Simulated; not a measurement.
# ThBa2Cu2S5, r2SCAN: a self-consistent calculation at fixed positions

Program: an electronic-structure code (development build), plane waves with its own PAW datasets. The cell is strained, with displaced atoms. It was generated, and needn't be a real material.

## Input

Lengths are in Å, energies in eV and positions fractional. Keys for the starting density, mixing and convergence are left out.

```yaml
crystal:
  lattice:
    - [0.073232, 4.172705, 0.037933]
    - [6.723775, -1.965705, 0.162037]
    - [-2.875848, 1.960822, -8.850255]
  atoms:
    - { symbol: Th, position: [0.007797, 0.024666, 0.013492] }
    - { symbol: Ba, position: [0.169119, 0.653231, 0.309173] }
    - { symbol: Ba, position: [0.817874, 0.337945, 0.686972] }
    - { symbol: Cu, position: [0.565041, 0.822978, 0.697666] }
    - { symbol: Cu, position: [0.449797, 0.215132, 0.303577] }
    - { symbol: S, position: [0.149433, 0.003439, 0.691807] }
    - { symbol: S, position: [0.859311, 0.011199, 0.32552] }
    - { symbol: S, position: [0.355175, 0.696973, 0.918131] }
    - { symbol: S, position: [0.599668, 0.264218, 0.057501] }
    - { symbol: S, position: [0.500612, 0.519383, 0.485075] }
kpoints:
  mp_grid: { grid: [5, 3, 2], shift: [0.0, 0.0, 0.0] }
magnetization:
  spin_polarized: false
scf:
  occupations: { method: gaussian, width: 0.0456 }
  lower_state_search: "off"
hamiltonian:
  pseudopotentials: { kind: paw }
  xc: r2scan
basis:
  ecutwfc: 500
```

## Result

- Free energy: -42982.0132 eV per cell, -4298.2013 eV per atom (its zero depends on the PAW datasets)
- Energy extrapolated to zero smearing: -42982.0132 eV per cell
- Valence electrons: 100
- k-points at the start of the run: 16
- Spin: not polarised

Electrons near each atom are the smooth valence density's integral over a sphere (radii in Å: Th 1.40, Ba 1.40, Cu 1.40, S 1.32). The spheres may overlap, only waves up to 11 Å⁻¹ are summed, and the values aren't ionic charges.

| Atom | Electrons |
|---|---|
| Th 1 | 8.55 |
| Ba 2 | 7.36 |
| Ba 3 | 7.34 |
| Cu 4 | 18.53 |
| Cu 5 | 18.63 |
| S 6 | 5.40 |
| S 7 | 5.36 |
| S 8 | 5.36 |
| S 9 | 5.59 |
| S 10 | 5.54 |

Long-wave Fourier components of the smooth valence density, as the integral over the cell of the density times exp(-iG·r), in electrons:

| h k l | d, Å | Re | Im |
|---|---|---|---|
| 0 0 1 | 8.787 | -8.31 | -0.37 |
| 0 1 0 | 6.365 | 15.3 | -3.04 |
| 0 1 -1 | 6.251 | 31.3 | -4.93 |
| 0 1 1 | 4.486 | -19.3 | 2.22 |
| 0 0 2 | 4.394 | -23.8 | 1.19 |
| 0 1 -2 | 4.369 | -14.7 | 4.12 |
| 1 0 0 | 4.003 | -24.3 | 0.34 |
| 1 -1 1 | 3.910 | -26.3 | -3.44 |
| 1 0 1 | 3.798 | -0.44 | -1.80 |
| 1 -1 0 | 3.766 | 0.83 | 0.97 |
| 1 0 -1 | 3.506 | 21.0 | -1.49 |
| 1 -1 2 | 3.406 | 18.7 | 1.57 |
| 0 2 -1 | 3.379 | 26.4 | -6.74 |
| 0 2 0 | 3.182 | -18.0 | 1.37 |

This state isn't known to be the ground state.
